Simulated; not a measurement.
# Se2CrAg, PBE: a self-consistent calculation at fixed positions

Program: an electronic-structure code (development build), plane waves with its own PAW datasets. The cell is disordered. It was generated, and needn't be a real material.

## Input

Lengths are in Å, energies in eV and positions fractional. Keys for the starting density, mixing and convergence are left out.

```yaml
crystal:
  lattice:
    - [3.912635, 0.345343, -0.415446]
    - [-0.948171, 4.819099, 1.185835]
    - [0.136104, -0.059547, 4.372192]
  atoms:
    - { symbol: Se, position: [0.71314, 0.685116, 0.243703] }
    - { symbol: Cr, position: [0.018451, 0.205587, 0.280084] }
    - { symbol: Ag, position: [0.18052, 0.725871, 0.774266] }
    - { symbol: Se, position: [0.559938, 0.266153, 0.713859] }
kpoints:
  mp_grid: { grid: [5, 4, 4], shift: [0.5, 0.5, 0.0] }
magnetization:
  spin_polarized: false
scf:
  occupations: { method: fermi_dirac }
  lower_state_search: "off"
hamiltonian:
  pseudopotentials: { kind: paw }
  xc: pbe
basis:
  ecutwfc: 420
```

## Result

- Free energy: -21904.0214 eV per cell, -5476.0053 eV per atom (its zero depends on the PAW datasets)
- Energy extrapolated to zero smearing: -21903.8819 eV per cell
- Valence electrons: 65
- k-points at the start of the run: 40
- Spin: not polarised

Electrons near each atom are the smooth valence density's integral over a sphere (radii in Å: Se 1.40, Cr 1.40, Ag 1.40). The spheres may overlap, only waves up to 11 Å⁻¹ are summed, and the values aren't ionic charges.

| Atom | Electrons |
|---|---|
| Se 1 | 14.88 |
| Cr 2 | 12.78 |
| Ag 3 | 17.93 |
| Se 4 | 14.86 |

Long-wave Fourier components of the smooth valence density, as its integral over the cell times exp(-iG·r), in electrons:

| h k l | d, Å | Re | Im |
|---|---|---|---|
| 0 1 0 | 4.902 | -5.92 | 3.60 |
| 0 0 1 | 4.266 | -2.20 | 3.84 |
| 1 0 0 | 3.913 | 2.47 | 2.20 |
| 0 1 1 | 3.612 | -1.70 | 5.85 |
| 1 -1 0 | 3.243 | -0.94 | -7.61 |
| 1 0 -1 | 2.958 | -15.6 | 9.07 |
| 0 1 -1 | 2.930 | -0.14 | 7.49 |
| 1 1 0 | 2.901 | 8.15 | 0.95 |
| 1 -1 -1 | 2.838 | -20.9 | 27.9 |
| 1 0 1 | 2.815 | 17.4 | -12.6 |
| 1 1 1 | 2.502 | -27.9 | 19.8 |
| 0 2 0 | 2.451 | -32.5 | -12.3 |
| 1 -1 1 | 2.385 | 15.8 | -24.0 |
| 0 2 1 | 2.347 | -7.81 | -5.92 |

This state isn't known to be the ground state.
